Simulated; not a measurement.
# Cd2AuCu, PBE0: a self-consistent calculation at fixed positions

Program: an electronic-structure code (development build), plane waves with its own PAW datasets. The cell is a known structure type with other elements put in, then strained and with its atoms displaced. It was generated, and needn't be a real material.

## Input

Lengths are in Å, energies in eV and positions fractional. Keys for the starting density, mixing and convergence are left out.

```yaml
crystal:
  lattice:
    - [-0.020392, 3.449068, 3.437617]
    - [3.416911, -0.005542, 3.422767]
    - [3.414151, 3.431457, -0.002781]
  atoms:
    - { symbol: Cd, position: [0.32657, 0.15782, 0.298914] }
    - { symbol: Cd, position: [0.721711, 0.778068, 0.682671] }
    - { symbol: Au, position: [0.995733, 0.924646, 0.094236] }
    - { symbol: Cu, position: [0.502545, 0.464714, 0.548798] }
kpoints:
  mp_grid: { grid: [3, 3, 3], shift: [0, 0, 0] }
magnetization:
  spin_polarized: false
scf:
  occupations: { method: fermi_dirac, width: 0.0188 }
hamiltonian:
  pseudopotentials: { kind: paw }
  xc: pbe0
basis:
  ecutwfc: 420
```

## Result

The hybrid ran on the mesh above. Its free energy and density were then corrected to a 5×5×5 mesh, by adding the change that a PBE run showed between the two meshes.

- Free energy: -36287.4908 eV per cell, -9071.8727 eV per atom (its zero depends on the PAW datasets)
- Valence electrons: 78
- k-points at the start of the run: 14
- Spin: not polarised

Electrons near each atom are the smooth valence density's integral over a sphere (radii in Å: Cd 1.40, Au 1.40, Cu 1.40). The spheres may overlap, only waves up to 11 Å⁻¹ are summed, and the values aren't ionic charges.

| Atom | Electrons |
|---|---|
| Cd 1 | 18.74 |
| Cd 2 | 18.93 |
| Au 3 | 17.94 |
| Cu 4 | 18.25 |

Long-wave Fourier components of the smooth valence density, as its integral over the cell times exp(-iG·r), in electrons:

| h k l | d, Å | Re | Im |
|---|---|---|---|
| 1 0 0 | 3.985 | -11.9 | 2.19 |
| 0 1 0 | 3.962 | 8.25 | 5.26 |
| 0 0 1 | 3.958 | -14.8 | -3.77 |
| 1 1 1 | 3.954 | 7.82 | 1.38 |
| 1 0 1 | 3.443 | 3.37 | -9.83 |
| 1 1 0 | 3.432 | -2.55 | 7.99 |
| 0 1 1 | 3.426 | 0.15 | -10.4 |
| 1 -1 0 | 2.437 | 37.5 | -13.1 |
| 2 1 1 | 2.435 | 40.5 | -2.94 |
| 1 0 -1 | 2.431 | 42.3 | 4.48 |
| 0 1 -1 | 2.426 | 32.3 | 17.2 |
| 1 1 2 | 2.420 | 36.5 | -8.19 |
| 1 2 1 | 2.418 | 43.1 | 11.9 |
| 2 0 1 | 2.081 | 11.4 | -3.97 |

This state isn't known to be the ground state.
